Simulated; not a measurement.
# Cu4As2O8, PBE +U: a self-consistent calculation at fixed positions

Program: an electronic-structure code (development build), plane waves with its own PAW datasets. The cell is a known structure type with other elements put in, at an estimated volume. It was generated, and needn't be a real material.

## Input

Lengths are in Å, energies in eV and positions fractional. Keys for the starting density, mixing and convergence are left out.

```yaml
crystal:
  lattice:
    - [0.0, 5.66884582, 0.0]
    - [5.66884582, 0.0, 0.0]
    - [2.83442291, 2.83442291, -4.76120169]
  atoms:
    - { symbol: Cu, position: [0.875, 0.625, 0.75], spin: 1.0 }
    - { symbol: Cu, position: [0.375, 0.625, 0.25], spin: -1.0 }
    - { symbol: Cu, position: [0.375, 0.625, 0.75], spin: 1.0 }
    - { symbol: Cu, position: [0.375, 0.125, 0.25], spin: -1.0 }
    - { symbol: As, position: [0.0, 0.0, 0.0], spin: 0.0 }
    - { symbol: As, position: [0.75, 0.25, 0.5], spin: 0.0 }
    - { symbol: O, position: [0.6, 0.359, 0.282], spin: 0.0 }
    - { symbol: O, position: [0.109, 0.368, 0.782], spin: 0.0 }
    - { symbol: O, position: [0.118, 0.359, 0.282], spin: 0.0 }
    - { symbol: O, position: [0.109, 0.85, 0.782], spin: 0.0 }
    - { symbol: O, position: [0.15, 0.891, 0.218], spin: 0.0 }
    - { symbol: O, position: [0.641, 0.4, 0.718], spin: 0.0 }
    - { symbol: O, position: [0.632, 0.891, 0.218], spin: 0.0 }
    - { symbol: O, position: [0.641, 0.882, 0.718], spin: 0.0 }
kpoints:
  mp_grid: { grid: [4, 4, 4], shift: [0.0, 0.0, 0.0] }
magnetization:
  spin_polarized: true
scf:
  occupations: { method: gaussian, width: 0.0531 }
hamiltonian:
  pseudopotentials: { kind: paw }
  xc: pbe
  hubbard:
    projectors: all-electron-ortho-atomic
    sites: [{ species: Cu, l: d, u_eff: 6.41 }]
basis:
  ecutwfc: 420
```

## Result

- Free energy: -40738.7798 eV per cell, -2909.9128 eV per atom (its zero depends on the PAW datasets)
- Energy extrapolated to zero smearing: -40738.7778 eV per cell
- Valence electrons: 154
- k-points at the start of the run: 18
- Spin: collinear
- Total spin moment of the cell: about 0.0 μB

Electrons near each atom are the smooth valence density's integral over a sphere (radii in Å: Cu 1.40, As 1.40, O 0.95). The spheres may overlap, only waves up to 11 Å⁻¹ are summed, and the values aren't ionic charges. The spin moments are the program's own, from other spheres that don't overlap.

| Atom | Electrons | Spin moment, μB |
|---|---|---|
| Cu 1 | 18.93 | 0.36 |
| Cu 2 | 18.93 | -0.36 |
| Cu 3 | 18.93 | 0.36 |
| Cu 4 | 18.93 | -0.36 |
| As 5 | 15.41 | 0.00 |
| As 6 | 15.41 | 0.00 |
| O 7 | 5.72 | -0.08 |
| O 8 | 5.72 | 0.08 |
| O 9 | 5.72 | -0.08 |
| O 10 | 5.72 | 0.08 |
| O 11 | 5.72 | -0.08 |
| O 12 | 5.72 | 0.08 |
| O 13 | 5.72 | -0.08 |
| O 14 | 5.72 | 0.08 |

Long-wave Fourier components of the smooth valence density, as its integral over the cell times exp(-iG·r), in electrons:

| h k l | d, Å | Re | Im |
|---|---|---|---|
| 0 1 0 | 4.871 | -10.9 | 10.9 |
| 0 1 1 | 4.871 | -10.9 | -10.9 |
| 1 0 0 | 4.871 | -10.9 | -10.9 |
| 1 0 1 | 4.871 | -10.9 | 10.9 |
| 1 1 0 | 3.066 | 19.2 | 0.00 |
| 1 1 2 | 3.066 | 19.2 | 0.00 |
| 1 -1 1 | 3.066 | 19.2 | 0.00 |
| 1 -1 -1 | 3.066 | 19.2 | 0.00 |
| 0 2 1 | 2.834 | 18.8 | 0.00 |
| 2 0 1 | 2.834 | 18.8 | 0.00 |
| 0 1 2 | 2.769 | 33.3 | -33.3 |
| 0 1 -1 | 2.769 | 33.3 | 33.3 |
| 1 0 2 | 2.769 | 33.3 | 33.3 |
| 1 0 -1 | 2.769 | 33.3 | -33.3 |

This state isn't known to be the ground state.
